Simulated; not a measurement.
# B4N4, PBE: a self-consistent calculation at fixed positions

Program: an electronic-structure code (development build), plane waves with its own PAW datasets. The cell is strained, with displaced atoms. It was generated, and needn't be a real material.

## Input

Lengths are in Å, energies in eV and positions fractional. Keys for the starting density, mixing and convergence are left out.

```yaml
crystal:
  lattice:
    - [-1.841556, 0.049457, 1.925111]
    - [1.807558, -3.622881, 1.792198]
    - [1.751535, 3.665773, 1.934005]
  atoms:
    - { symbol: B, position: [0.98825, 0.97528, 0.020642] }
    - { symbol: B, position: [0.00407, 0.492992, 0.486546] }
    - { symbol: B, position: [0.557776, 0.984875, 0.458562] }
    - { symbol: B, position: [0.474844, 0.512225, 0.957898] }
    - { symbol: "N", position: [0.052839, 0.107296, 0.352416] }
    - { symbol: "N", position: [0.93309, 0.594922, 0.872488] }
    - { symbol: "N", position: [0.507371, 0.148894, 0.864858] }
    - { symbol: "N", position: [0.452539, 0.597129, 0.370895] }
kpoints:
  mp_grid: { grid: [7, 4, 4], shift: [0.0, 0.0, 0.5] }
magnetization:
  spin_polarized: false
scf:
  occupations: { method: fermi_dirac }
  lower_state_search: "off"
hamiltonian:
  pseudopotentials: { kind: paw }
  xc: pbe
basis:
  ecutwfc: 420
```

## Result

- Free energy: -2164.9795 eV per cell, -270.6224 eV per atom (its zero depends on the PAW datasets)
- Energy extrapolated to zero smearing: -2164.9795 eV per cell
- Valence electrons: 32
- k-points at the start of the run: 56
- Spin: not polarised

Electrons near each atom are the smooth valence density's integral over a sphere (radii in Å: B 1.15, N 1.02). The spheres may overlap, only waves up to 11 Å⁻¹ are summed, and the values aren't ionic charges.

| Atom | Electrons |
|---|---|
| B 1 | 3.91 |
| B 2 | 4.15 |
| B 3 | 3.83 |
| B 4 | 4.58 |
| N 5 | 5.55 |
| N 6 | 5.58 |
| N 7 | 5.18 |
| N 8 | 5.37 |

Long-wave Fourier components of the smooth valence density, as its integral over the cell times exp(-iG·r), in electrons:

| h k l | d, Å | Re | Im |
|---|---|---|---|
| 0 0 1 | 4.234 | 0.31 | -0.58 |
| 0 1 0 | 4.173 | -1.11 | -0.75 |
| 0 1 -1 | 3.642 | -0.76 | 1.12 |
| 1 0 0 | 2.660 | -0.18 | -0.26 |
| 0 1 1 | 2.574 | 0.09 | -1.41 |
| 1 0 1 | 2.314 | -1.91 | 1.04 |
| 1 1 0 | 2.258 | -0.07 | -0.04 |
| 1 -1 0 | 2.228 | 1.13 | -0.83 |
| 0 1 -2 | 2.209 | -1.27 | 1.86 |
| 1 0 -1 | 2.196 | 2.09 | 2.11 |
| 1 -1 1 | 2.187 | 3.33 | -9.71 |
| 0 2 -1 | 2.183 | -0.65 | 0.91 |
| 0 0 2 | 2.117 | 1.13 | 9.92 |
| 1 1 -1 | 2.111 | 1.36 | 8.33 |

This state isn't known to be the ground state.
